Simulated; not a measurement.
# BaB2O5Ag, PBE: a self-consistent calculation at fixed positions

Program: an electronic-structure code (development build), plane waves with its own PAW datasets. The cell is a known structure type with other elements put in, then strained and with its atoms displaced. It was generated, and needn't be a real material.

## Input

Lengths are in Å, energies in eV and positions fractional. Keys for the starting density, mixing and convergence are left out.

```yaml
crystal:
  lattice:
    - [3.401643, 4.810082, -0.098623]
    - [3.421472, -4.824113, -0.107722]
    - [0.572502, -0.004838, -4.208265]
  atoms:
    - { symbol: Ba, position: [0.987729, 0.010984, 0.008949] }
    - { symbol: B, position: [0.465718, 0.853124, 0.601832] }
    - { symbol: B, position: [0.125888, 0.530377, 0.380284] }
    - { symbol: O, position: [0.248571, 0.758744, 0.489652] }
    - { symbol: O, position: [0.535611, 0.074201, 0.801381] }
    - { symbol: O, position: [0.91395, 0.470065, 0.244016] }
    - { symbol: O, position: [0.666677, 0.725666, 0.535533] }
    - { symbol: O, position: [0.23404, 0.3357, 0.481386] }
    - { symbol: Ag, position: [0.582342, 0.40329, 0.505048] }
kpoints:
  mp_grid: { grid: [3, 3, 4], shift: [0.5, 0.5, 0.5] }
magnetization:
  spin_polarized: false
scf:
  occupations: { method: cold, width: 0.1666 }
  lower_state_search: "off"
hamiltonian:
  pseudopotentials: { kind: paw }
  xc: pbe
basis:
  ecutwfc: 420
```

## Result

- Free energy: -16692.0557 eV per cell, -1854.6729 eV per atom (its zero depends on the PAW datasets)
- Energy extrapolated to zero smearing: -16692.0440 eV per cell
- Valence electrons: 65
- k-points at the start of the run: 18
- Spin: not polarised

Electrons near each atom are the smooth valence density's integral over a sphere (radii in Å: Ba 1.40, B 1.15, O 0.95, Ag 1.40). The spheres may overlap, only waves up to 11 Å⁻¹ are summed, and the values aren't ionic charges.

| Atom | Electrons |
|---|---|
| Ba 1 | 7.29 |
| B 2 | 3.95 |
| B 3 | 4.47 |
| O 4 | 5.97 |
| O 5 | 5.63 |
| O 6 | 5.82 |
| O 7 | 5.75 |
| O 8 | 5.74 |
| Ag 9 | 18.71 |

Long-wave Fourier components of the smooth valence density, as its integral over the cell times exp(-iG·r), in electrons:

| h k l | d, Å | Re | Im |
|---|---|---|---|
| 0 1 0 | 5.529 | -11.4 | -5.14 |
| 1 0 0 | 5.509 | -11.0 | 4.60 |
| 1 -1 0 | 4.817 | 3.53 | -9.37 |
| 0 0 1 | 4.189 | -26.0 | -0.03 |
| 0 1 1 | 3.582 | 20.2 | 10.4 |
| 1 0 1 | 3.573 | 16.4 | -11.1 |
| 1 1 0 | 3.366 | 5.56 | -0.20 |
| 1 -1 -1 | 3.164 | -5.14 | 5.53 |
| 1 -1 1 | 3.158 | -5.60 | 7.55 |
| 0 1 -1 | 3.139 | 18.8 | -8.96 |
| 1 0 -1 | 3.138 | 16.6 | 11.2 |
| 1 -2 0 | 2.903 | 3.51 | 13.0 |
| 2 -1 0 | 2.894 | 5.53 | 14.0 |
| 1 1 1 | 2.865 | -10.1 | 0.69 |

This state isn't known to be the ground state.
